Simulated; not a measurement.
# N6Th3Li6, r2SCAN: a self-consistent calculation at fixed positions

Program: an electronic-structure code (development build), plane waves with its own PAW datasets. The cell is disordered. It was generated, and needn't be a real material.

## Input

Lengths are in Å, energies in eV and positions fractional. Keys for the starting density, mixing and convergence are left out.

```yaml
crystal:
  lattice:
    - [5.599192, -0.247115, 0.391057]
    - [0.7182, 6.189381, -0.119206]
    - [-0.013403, 0.52439, 5.65485]
  atoms:
    - { symbol: "N", position: [0.941951, 0.653912, 0.629281] }
    - { symbol: "N", position: [0.19575, 0.739769, 0.509901] }
    - { symbol: "N", position: [0.270839, 0.922113, 0.143033] }
    - { symbol: "N", position: [0.826354, 0.570928, 0.351367] }
    - { symbol: "N", position: [0.586821, 0.427359, 0.379917] }
    - { symbol: "N", position: [0.956683, 0.802277, 0.356514] }
    - { symbol: Th, position: [0.611858, 0.182648, 0.952905] }
    - { symbol: Th, position: [0.305629, 0.103698, 0.504524] }
    - { symbol: Th, position: [0.228638, 0.536261, 0.161566] }
    - { symbol: Li, position: [0.103125, 0.166977, 0.969296] }
    - { symbol: Li, position: [0.797035, 0.094135, 0.396115] }
    - { symbol: Li, position: [0.949943, 0.839994, 0.899785] }
    - { symbol: Li, position: [0.588767, 0.8056, 0.248352] }
    - { symbol: Li, position: [0.346441, 0.491638, 0.686108] }
    - { symbol: Li, position: [0.516272, 0.784026, 0.813022] }
kpoints:
  mp_grid: { grid: [3, 3, 3], shift: [0.0, 0.0, 0.0] }
magnetization:
  spin_polarized: false
scf:
  occupations: { method: fermi_dirac, width: 0.0102 }
  lower_state_search: "off"
hamiltonian:
  pseudopotentials: { kind: paw }
  xc: r2scan
basis:
  ecutwfc: 500
```

## Result

- Free energy: -43260.9798 eV per cell, -2884.0653 eV per atom (its zero depends on the PAW datasets)
- Energy extrapolated to zero smearing: -43260.9785 eV per cell
- Valence electrons: 84
- k-points at the start of the run: 14
- Spin: not polarised

Electrons near each atom are the smooth valence density's integral over a sphere (radii in Å: N 1.02, Th 1.40, Li 1.40). The spheres may overlap, only waves up to 11 Å⁻¹ are summed, and the values aren't ionic charges.

| Atom | Electrons |
|---|---|
| N 1 | 4.69 |
| N 2 | 4.98 |
| N 3 | 4.82 |
| N 4 | 4.80 |
| N 5 | 4.75 |
| N 6 | 4.88 |
| Th 7 | 8.74 |
| Th 8 | 8.80 |
| Th 9 | 8.86 |
| Li 10 | 3.43 |
| Li 11 | 3.24 |
| Li 12 | 3.16 |
| Li 13 | 3.64 |
| Li 14 | 3.51 |
| Li 15 | 2.99 |

Long-wave Fourier components of the smooth valence density, as its integral over the cell times exp(-iG·r), in electrons:

| h k l | d, Å | Re | Im |
|---|---|---|---|
| 0 1 0 | 6.202 | 0.29 | 6.25 |
| 0 0 1 | 5.655 | -6.69 | -12.2 |
| 1 0 0 | 5.595 | -1.77 | -9.30 |
| 0 1 1 | 4.328 | 7.78 | -2.91 |
| 1 1 0 | 4.297 | 0.46 | 10.5 |
| 1 0 1 | 4.098 | -6.13 | -0.44 |
| 0 1 -1 | 4.043 | 0.34 | -9.83 |
| 1 -1 0 | 4.025 | -3.99 | -14.0 |
| 1 0 -1 | 3.866 | -3.27 | 1.46 |
| 1 1 1 | 3.584 | 0.92 | -0.87 |
| 1 -1 -1 | 3.283 | -0.57 | 10.0 |
| 1 1 -1 | 3.279 | 3.70 | 2.88 |
| 1 -1 1 | 3.275 | -5.12 | 11.1 |
| 0 2 0 | 3.101 | -1.01 | -6.54 |

This state isn't known to be the ground state.
